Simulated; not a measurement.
# Ge8O16, PBE +U: a self-consistent calculation at fixed positions

Program: an electronic-structure code (development build), plane waves with its own PAW datasets. The cell is a crystal's, with a point defect. It was generated, and needn't be a real material.

## Input

Lengths are in Å, energies in eV and positions fractional. Keys for the starting density, mixing and convergence are left out.

```yaml
crystal:
  lattice:
    - [4.42759617, 4.42759617, 0.0]
    - [-4.42759617, 4.42759617, 0.0]
    - [0.0, 0.0, 5.84442694]
  atoms:
    - { symbol: Ge, position: [0.0, 0.011084675, 0.014138616] }
    - { symbol: Ge, position: [0.0, 0.011084675, 0.485861384] }
    - { symbol: Ge, position: [0.5, 0.5, 0.0] }
    - { symbol: Ge, position: [0.5, 0.5, 0.5] }
    - { symbol: Ge, position: [0.5, 0.0, 0.25] }
    - { symbol: Ge, position: [0.5, 0.0, 0.75] }
    - { symbol: Ge, position: [0.0, 0.5, 0.25] }
    - { symbol: Ge, position: [0.0, 0.482765636, 0.75] }
    - { symbol: O, position: [0.304, 0.0, 0.0] }
    - { symbol: O, position: [0.304, 0.0, 0.5] }
    - { symbol: O, position: [0.804, 0.5, 0.0] }
    - { symbol: O, position: [0.804, 0.5, 0.5] }
    - { symbol: O, position: [0.696, 0.0, 0.0] }
    - { symbol: O, position: [0.696, 0.0, 0.5] }
    - { symbol: O, position: [0.196, 0.5, 0.0] }
    - { symbol: O, position: [0.196, 0.5, 0.5] }
    - { symbol: O, position: [0.5, 0.696, 0.25] }
    - { symbol: O, position: [0.5, 0.696, 0.75] }
    - { symbol: O, position: [0.0, 0.196, 0.25] }
    - { symbol: O, position: [0.0, 0.196, 0.75] }
    - { symbol: O, position: [0.5, 0.304, 0.25] }
    - { symbol: O, position: [0.5, 0.304, 0.75] }
    - { symbol: O, position: [0.0, 0.804, 0.25] }
    - { symbol: O, position: [0.0, 0.804, 0.75], spin: 1.0 }
kpoints:
  mp_grid: { grid: [3, 3, 3], shift: [0.5, 0.5, 0.0] }
magnetization:
  spin_polarized: true
scf:
  occupations: { method: fermi_dirac, width: 0.0945 }
hamiltonian:
  pseudopotentials: { kind: paw }
  xc: pbe
  hubbard:
    projectors: all-electron-ortho-atomic
    sites: [{ species: O, l: p, u_eff: 7.87 }]
basis:
  ecutwfc: 420
total_charge: 1
```

## Result

- Free energy: -43398.8672 eV per cell, -1808.2861 eV per atom (its zero depends on the PAW datasets)
- Energy extrapolated to zero smearing: -43398.8672 eV per cell
- Valence electrons: 207
- k-points at the start of the run: 8
- Spin: collinear

Electrons near each atom are the smooth valence density's integral over a sphere (radii in Å: Ge 1.40, O 0.95). The spheres may overlap, only waves up to 11 Å⁻¹ are summed, and the values aren't ionic charges. The spin moments are the program's own, from other spheres that don't overlap.

| Atom | Electrons | Spin moment, μB |
|---|---|---|
| Ge 1 | 14.18 | 0.00 |
| Ge 2 | 14.18 | 0.00 |
| Ge 3 | 14.10 | 0.00 |
| Ge 4 | 14.10 | 0.00 |
| Ge 5 | 14.09 | 0.00 |
| Ge 6 | 14.10 | 0.00 |
| Ge 7 | 14.09 | 0.00 |
| Ge 8 | 14.18 | 0.00 |
| O 9 | 5.87 | 0.01 |
| O 10 | 5.87 | 0.01 |
| O 11 | 5.87 | 0.00 |
| O 12 | 5.87 | 0.00 |
| O 13 | 5.87 | 0.01 |
| O 14 | 5.87 | 0.01 |
| O 15 | 5.87 | 0.00 |
| O 16 | 5.87 | 0.00 |
| O 17 | 5.88 | 0.00 |
| O 18 | 5.88 | 0.00 |
| O 19 | 5.97 | 0.00 |
| O 20 | 5.91 | 0.00 |
| O 21 | 5.88 | 0.00 |
| O 22 | 5.88 | 0.00 |
| O 23 | 5.88 | 0.00 |
| O 24 | 5.54 | 0.83 |

Long-wave Fourier components of the smooth valence density, as its integral over the cell times exp(-iG·r), in electrons:

| h k l | d, Å | Re | Im |
|---|---|---|---|
| 0 1 0 | 6.262 | -0.12 | -3.20 |
| 1 0 0 | 6.262 | -0.30 | 0.00 |
| 0 0 1 | 5.844 | 0.00 | -2.38 |
| 1 1 0 | 4.428 | -0.08 | -2.95 |
| 1 -1 0 | 4.428 | -0.08 | 2.95 |
| 0 1 1 | 4.272 | 1.38 | -1.99 |
| 0 1 -1 | 4.272 | -1.38 | 1.99 |
| 1 0 1 | 4.272 | 0.00 | -2.21 |
| 1 0 -1 | 4.272 | 0.00 | 2.21 |
| 1 1 1 | 3.529 | 1.24 | -1.85 |
| 1 1 -1 | 3.529 | -1.24 | 1.85 |
| 1 -1 1 | 3.529 | -1.24 | -1.85 |
| 1 -1 -1 | 3.529 | 1.24 | 1.85 |
| 0 2 0 | 3.131 | 84.5 | -0.82 |

This state isn't known to be the ground state.
